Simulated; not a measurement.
# K4Ge2S6, RPBE with spin-orbit coupling: a self-consistent calculation at fixed positions

Program: an electronic-structure code (development build), plane waves with its own PAW datasets. The cell is a known structure type with other elements put in, then strained and with its atoms displaced. It was generated, and needn't be a real material.

## Input

Lengths are in Å, energies in eV and positions fractional. Keys for the starting density, mixing and convergence are left out.

```yaml
crystal:
  lattice:
    - [0.08773, 6.740618, 0.188803]
    - [6.705217, -3.284907, -0.279383]
    - [1.444295, 3.169713, -7.480366]
  atoms:
    - { symbol: K, position: [0.891023, 0.56515, 0.789035] }
    - { symbol: K, position: [0.106103, 0.405583, 0.210367] }
    - { symbol: K, position: [0.303836, 0.230143, 0.612892] }
    - { symbol: K, position: [0.707536, 0.781655, 0.362009] }
    - { symbol: Ge, position: [0.408742, 0.064744, 0.156148] }
    - { symbol: Ge, position: [0.582719, 0.922563, 0.828468] }
    - { symbol: S, position: [0.765088, 0.015279, 0.995057] }
    - { symbol: S, position: [0.215286, 0.970907, 0.023523] }
    - { symbol: S, position: [0.593131, 0.341388, 0.229982] }
    - { symbol: S, position: [0.454888, 0.655515, 0.784075] }
    - { symbol: S, position: [0.240488, 0.806679, 0.393459] }
    - { symbol: S, position: [0.778876, 0.177924, 0.595994] }
kpoints:
  mp_grid: { grid: [3, 3, 3], shift: [0.5, 0.0, 0.0] }
magnetization:
  noncollinear: true
  spin_orbit: true
scf:
  occupations: { method: fermi_dirac, width: 0.0269 }
hamiltonian:
  pseudopotentials: { kind: paw_fr }
  xc: rpbe
basis:
  ecutwfc: 420
```

## Result

- Free energy: -20211.7317 eV per cell, -1684.3110 eV per atom (its zero depends on the PAW datasets)
- Energy extrapolated to zero smearing: -20211.7317 eV per cell
- Valence electrons: 100
- k-points at the start of the run: 14
- Spin: spinor wavefunctions, with every site's spin moment under 0.01 μB

Electrons near each atom are the smooth valence density's integral over a sphere (radii in Å: K 1.40, Ge 1.40, S 1.32). The spheres may overlap, only waves up to 11 Å⁻¹ are summed, and the values aren't ionic charges.

| Atom | Electrons |
|---|---|
| K 1 | 7.81 |
| K 2 | 7.82 |
| K 3 | 7.83 |
| K 4 | 7.84 |
| Ge 5 | 13.70 |
| Ge 6 | 13.78 |
| S 7 | 5.50 |
| S 8 | 5.69 |
| S 9 | 5.43 |
| S 10 | 5.70 |
| S 11 | 5.34 |
| S 12 | 5.37 |

Long-wave Fourier components of the smooth valence density, as its integral over the cell times exp(-iG·r), in electrons:

| h k l | d, Å | Re | Im |
|---|---|---|---|
| 0 0 1 | 7.524 | 9.65 | -1.31 |
| 0 1 0 | 6.600 | 20.5 | 0.19 |
| 1 -1 0 | 5.793 | -13.0 | 1.37 |
| 1 0 1 | 5.732 | -18.5 | -1.32 |
| 0 1 1 | 5.575 | 3.88 | -0.02 |
| 1 0 0 | 5.557 | -19.9 | 1.09 |
| 1 -1 1 | 5.249 | -22.7 | -0.49 |
| 0 1 -1 | 4.514 | 18.4 | 2.36 |
| 1 -1 -1 | 4.130 | 2.18 | -0.57 |
| 1 0 2 | 3.959 | -10.1 | -3.53 |
| 1 0 -1 | 3.789 | 5.43 | 1.00 |
| 1 1 1 | 3.767 | -6.83 | -2.62 |
| 0 0 2 | 3.762 | -18.1 | -1.10 |
| 1 -2 0 | 3.698 | 1.68 | 0.65 |

This state isn't known to be the ground state.
